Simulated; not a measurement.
# CuO2Sr2Cl2, PBE: a self-consistent calculation at fixed positions

Program: an electronic-structure code (development build), plane waves with its own PAW datasets. The cell is a known structure type with other elements put in, then strained and with its atoms displaced. It was generated, and needn't be a real material.

## Input

Lengths are in Å, energies in eV and positions fractional. Keys for the starting density, mixing and convergence are left out.

```yaml
crystal:
  lattice:
    - [0.000515, 4.065922, -0.028736]
    - [3.870641, 0.000515, -0.027784]
    - [1.997469, 2.097231, -8.939367]
  atoms:
    - { symbol: Cu, position: [0.05716, 0.983051, 0.000326] }
    - { symbol: O, position: [0.501079, 0.961739, 0.026007] }
    - { symbol: O, position: [0.979735, 0.510663, 0.004373] }
    - { symbol: Sr, position: [0.375401, 0.408638, 0.203015] }
    - { symbol: Sr, position: [0.57609, 0.618853, 0.828796] }
    - { symbol: Cl, position: [0.176317, 0.158936, 0.65545] }
    - { symbol: Cl, position: [0.767463, 0.866511, 0.340478] }
kpoints:
  mp_grid: { grid: [5, 5, 2], shift: [0.5, 0.5, 0.5] }
magnetization:
  spin_polarized: false
scf:
  occupations: { method: fermi_dirac }
  lower_state_search: "off"
hamiltonian:
  pseudopotentials: { kind: paw }
  xc: pbe
basis:
  ecutwfc: 420
```

## Result

- Free energy: -17016.3088 eV per cell, -2430.9013 eV per atom (its zero depends on the PAW datasets)
- Energy extrapolated to zero smearing: -17016.2808 eV per cell
- Valence electrons: 65
- k-points at the start of the run: 25
- Spin: not polarised

Electrons near each atom are the smooth valence density's integral over a sphere (radii in Å: Cu 1.40, O 0.95, Sr 1.40, Cl 1.28). The spheres may overlap, only waves up to 11 Å⁻¹ are summed, and the values aren't ionic charges.

| Atom | Electrons |
|---|---|
| Cu 1 | 19.09 |
| O 2 | 5.67 |
| O 3 | 5.67 |
| Sr 4 | 8.09 |
| Sr 5 | 8.07 |
| Cl 6 | 6.20 |
| Cl 7 | 6.24 |

Long-wave Fourier components of the smooth valence density, as the integral over the cell of the density times exp(-iG·r), in electrons:

| h k l | d, Å | Re | Im |
|---|---|---|---|
| 0 0 1 | 8.910 | 29.6 | -1.93 |
| 0 0 2 | 4.455 | 13.8 | -0.38 |
| 1 0 1 | 3.976 | 10.8 | -3.62 |
| 1 0 0 | 3.952 | 7.87 | -5.97 |
| 0 1 1 | 3.793 | 8.69 | 4.21 |
| 0 1 0 | 3.771 | 11.9 | 3.60 |
| 1 0 2 | 3.377 | 7.88 | -5.15 |
| 1 0 -1 | 3.333 | 8.69 | -6.05 |
| 0 1 2 | 3.264 | 8.30 | 1.81 |
| 0 1 -1 | 3.222 | 9.28 | 4.43 |
| 0 0 3 | 2.970 | 21.4 | 0.28 |
| 1 1 1 | 2.803 | 19.7 | -3.60 |
| 1 -1 0 | 2.803 | 18.1 | -2.57 |
| 1 0 3 | 2.699 | 23.6 | -3.34 |

This state isn't known to be the ground state.
